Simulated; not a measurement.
# FeRe6S8, PBE: a self-consistent calculation at fixed positions

Program: an electronic-structure code (development build), plane waves with its own PAW datasets. The cell is a known structure type with other elements put in, at an estimated volume. It was generated, and needn't be a real material.

## Input

Lengths are in Å, energies in eV and positions fractional. Keys for the starting density, mixing and convergence are left out.

```yaml
crystal:
  lattice:
    - [6.329237, 0.0, 0.0]
    - [0.21634, 6.383581, 0.0]
    - [0.132547, 0.137897, 6.422731]
  atoms:
    - { symbol: Fe, position: [0.0, 0.0, 0.0] }
    - { symbol: Re, position: [0.2375, 0.56443, 0.41916] }
    - { symbol: Re, position: [0.7625, 0.43557, 0.58084] }
    - { symbol: Re, position: [0.41765, 0.23305, 0.56528] }
    - { symbol: Re, position: [0.58235, 0.76695, 0.43472] }
    - { symbol: Re, position: [0.56678, 0.41669, 0.23264] }
    - { symbol: Re, position: [0.43322, 0.58331, 0.76736] }
    - { symbol: S, position: [0.124, 0.3924, 0.7369] }
    - { symbol: S, position: [0.876, 0.6076, 0.2631] }
    - { symbol: S, position: [0.2556, 0.2469, 0.2524] }
    - { symbol: S, position: [0.7444, 0.7531, 0.7476] }
    - { symbol: S, position: [0.3915, 0.7359, 0.1247] }
    - { symbol: S, position: [0.6085, 0.2641, 0.8753] }
    - { symbol: S, position: [0.7376, 0.1224, 0.3878] }
    - { symbol: S, position: [0.2624, 0.8776, 0.6122] }
kpoints:
  mp_grid: { grid: [3, 3, 3], shift: [0.5, 0.5, 0.5] }
magnetization:
  spin_polarized: false
scf:
  occupations: { method: fermi_dirac }
  lower_state_search: "off"
hamiltonian:
  pseudopotentials: { kind: paw }
  xc: pbe
basis:
  ecutwfc: 420
```

## Result

- Free energy: -76904.7787 eV per cell, -5126.9852 eV per atom (its zero depends on the PAW datasets)
- Energy extrapolated to zero smearing: -76904.5137 eV per cell
- Valence electrons: 154
- k-points at the start of the run: 14
- Spin: not polarised

Electrons near each atom are the smooth valence density's integral over a sphere (radii in Å: Fe 1.40, Re 1.40, S 1.32). The spheres may overlap, only waves up to 11 Å⁻¹ are summed, and the values aren't ionic charges.

| Atom | Electrons |
|---|---|
| Fe 1 | 14.91 |
| Re 2 | 14.33 |
| Re 3 | 14.33 |
| Re 4 | 14.35 |
| Re 5 | 14.35 |
| Re 6 | 14.36 |
| Re 7 | 14.36 |
| S 8 | 5.69 |
| S 9 | 5.69 |
| S 10 | 5.77 |
| S 11 | 5.77 |
| S 12 | 5.69 |
| S 13 | 5.69 |
| S 14 | 5.69 |
| S 15 | 5.69 |

Long-wave Fourier components of the smooth valence density, as its integral over the cell times exp(-iG·r), in electrons:

| h k l | d, Å | Re | Im |
|---|---|---|---|
| 0 0 1 | 6.423 | -30.4 | 0.00 |
| 0 1 0 | 6.382 | -30.0 | 0.00 |
| 1 0 0 | 6.324 | -31.1 | 0.00 |
| 0 1 1 | 4.577 | 24.1 | 0.00 |
| 1 1 0 | 4.569 | 24.8 | 0.00 |
| 1 0 1 | 4.552 | 25.3 | 0.00 |
| 0 1 -1 | 4.479 | 21.9 | 0.00 |
| 1 0 -1 | 4.462 | 21.5 | 0.00 |
| 1 -1 0 | 4.419 | 21.9 | 0.00 |
| 1 1 1 | 3.777 | 24.8 | 0.00 |
| 1 1 -1 | 3.672 | 16.1 | 0.00 |
| 1 -1 -1 | 3.642 | 15.8 | 0.00 |
| 1 -1 1 | 3.639 | 15.0 | 0.00 |
| 0 0 2 | 3.211 | 5.46 | 0.00 |

This state isn't known to be the ground state.
